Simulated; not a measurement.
# Li2Mn2O4, PBE with spin-orbit coupling: a self-consistent calculation at fixed positions

Program: an electronic-structure code (development build), plane waves with its own PAW datasets. The cell matches entry 1514028 of the Crystallography Open Database, at 1.013 times its volume per atom.

## Input

Lengths are in Å, energies in eV and positions fractional. Keys for the starting density, mixing and convergence are left out.

```yaml
crystal:
  lattice:
    - [4.59518584, 0.0, 0.0]
    - [0.0, 2.81774863, 0.0]
    - [0.0, 0.0, 5.77348239]
  atoms:
    - { symbol: Li, position: [0.25, 0.25, 0.083] }
    - { symbol: Li, position: [0.75, 0.75, 0.917] }
    - { symbol: Mn, position: [0.25, 0.25, 0.631], spin: 4.5, spin_axis: [0.0, 0.0, 1.0] }
    - { symbol: Mn, position: [0.75, 0.75, 0.369], spin: -4.5, spin_axis: [0.0, 0.0, 1.0] }
    - { symbol: O, position: [0.75, 0.25, 0.141] }
    - { symbol: O, position: [0.25, 0.75, 0.859] }
    - { symbol: O, position: [0.75, 0.25, 0.612] }
    - { symbol: O, position: [0.25, 0.75, 0.388] }
kpoints:
  mp_grid: { grid: [4, 6, 3], shift: [0.5, 0.0, 0.0] }
magnetization:
  noncollinear: true
  spin_orbit: true
scf:
  occupations: { method: fermi_dirac }
hamiltonian:
  pseudopotentials: { kind: paw_fr }
  xc: pbe
basis:
  ecutwfc: 420
```

## Result

- Free energy: -10481.6699 eV per cell, -1310.2087 eV per atom (its zero depends on the PAW datasets)
- Energy extrapolated to zero smearing: -10481.6542 eV per cell
- Valence electrons: 60
- k-points at the start of the run: 20
- Spin: spinor wavefunctions
- Total spin moment of the cell: about (0.0, 0.0, 0.0) μB

Electrons near each atom are the smooth valence density's integral over a sphere (radii in Å: Li 1.40, Mn 1.40, O 0.95). The spheres may overlap, only waves up to 11 Å⁻¹ are summed, and the values aren't ionic charges. The spin moments are the program's own, under a smooth weight round each atom that overlaps its neighbours', so an atom can show some of a neighbour's spin and they needn't add up to the total.

| Atom | Electrons | Spin moment (x, y, z), μB |
|---|---|---|
| Li 1 | 3.50 | 0.00, 0.00, 0.01 |
| Li 2 | 3.50 | 0.00, 0.00, -0.01 |
| Mn 3 | 14.98 | 0.00, 0.00, 3.32 |
| Mn 4 | 14.98 | 0.00, 0.00, -3.32 |
| O 5 | 5.73 | 0.00, 0.00, -0.40 |
| O 6 | 5.73 | 0.00, 0.00, 0.40 |
| O 7 | 5.67 | 0.00, 0.00, -0.12 |
| O 8 | 5.67 | 0.00, 0.00, 0.12 |

Long-wave Fourier components of the smooth valence density, as its integral over the cell times exp(-iG·r), in electrons:

| h k l | d, Å | Re | Im |
|---|---|---|---|
| 0 0 1 | 5.774 | -15.1 | 0.00 |
| 1 0 1 | 3.595 | 15.8 | 0.00 |
| 1 0 -1 | 3.595 | -15.8 | 0.00 |
| 0 0 2 | 2.887 | 0.03 | 0.00 |
| 0 1 1 | 2.532 | 10.7 | 0.00 |
| 0 1 -1 | 2.532 | -10.7 | 0.00 |
| 1 0 2 | 2.444 | -5.71 | 0.00 |
| 1 0 -2 | 2.444 | 5.71 | 0.00 |
| 1 1 0 | 2.402 | -5.93 | 0.00 |
| 1 -1 0 | 2.402 | 5.93 | 0.00 |
| 2 0 0 | 2.298 | -34.6 | 0.00 |
| 1 1 1 | 2.218 | 7.64 | 0.00 |
| 1 1 -1 | 2.218 | 7.64 | 0.00 |
| 1 -1 1 | 2.218 | -7.64 | 0.00 |

This state isn't known to be the ground state.
